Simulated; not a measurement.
# Si2TbRh2, PBE: a self-consistent calculation at fixed positions

Program: an electronic-structure code (development build), plane waves with its own PAW datasets. The cell matches entry 1538975 of the Crystallography Open Database, at 1.029 times its volume per atom.

## Input

Lengths are in Å, energies in eV and positions fractional. Keys for the starting density, mixing and convergence are left out.

```yaml
crystal:
  lattice:
    - [0.0, 4.069615, 0.0]
    - [4.069615, 0.0, 0.0]
    - [2.034807, 2.034807, -5.027706]
  atoms:
    - { symbol: Si, position: [0.375, 0.375, 0.25] }
    - { symbol: Si, position: [0.625, 0.625, 0.75] }
    - { symbol: Tb, position: [0.0, 0.0, 0.0] }
    - { symbol: Rh, position: [0.75, 0.25, 0.5] }
    - { symbol: Rh, position: [0.25, 0.75, 0.5] }
kpoints:
  mp_grid: { grid: [5, 5, 4], shift: [0.5, 0.5, 0.0] }
magnetization:
  spin_polarized: false
scf:
  occupations: { method: fermi_dirac }
  lower_state_search: "off"
hamiltonian:
  pseudopotentials: { kind: paw }
  xc: pbe
basis:
  ecutwfc: 420
```

## Result

- Free energy: -24021.5071 eV per cell, -4804.3014 eV per atom (its zero depends on the PAW datasets)
- Energy extrapolated to zero smearing: -24021.0782 eV per cell
- Valence electrons: 61
- k-points at the start of the run: 33
- Spin: not polarised

Electrons near each atom are the smooth valence density's integral over a sphere (radii in Å: Si 1.40, Tb 1.40, Rh 1.40). The spheres may overlap, only waves up to 11 Å⁻¹ are summed, and the values aren't ionic charges.

| Atom | Electrons |
|---|---|
| Si 1 | 3.85 |
| Si 2 | 3.85 |
| Tb 3 | 16.87 |
| Rh 4 | 16.57 |
| Rh 5 | 16.57 |

Long-wave Fourier components of the smooth valence density, as its integral over the cell times exp(-iG·r), in electrons:

| h k l | d, Å | Re | Im |
|---|---|---|---|
| 0 0 1 | 5.028 | -13.1 | 0.00 |
| 0 1 0 | 3.772 | 11.0 | 0.00 |
| 0 1 1 | 3.772 | 11.0 | 0.00 |
| 1 0 0 | 3.772 | 11.0 | 0.00 |
| 1 0 1 | 3.772 | 11.0 | 0.00 |
| 1 -1 0 | 2.878 | -7.54 | 0.00 |
| 1 1 1 | 2.878 | -7.54 | 0.00 |
| 0 1 2 | 2.587 | 11.2 | 0.00 |
| 0 1 -1 | 2.587 | 11.2 | 0.00 |
| 1 0 2 | 2.587 | 11.2 | 0.00 |
| 1 0 -1 | 2.587 | 11.2 | 0.00 |
| 0 0 2 | 2.514 | 26.7 | 0.00 |
| 1 1 2 | 2.498 | 27.8 | 0.00 |
| 1 1 0 | 2.498 | 27.8 | 0.00 |

This state isn't known to be the ground state.
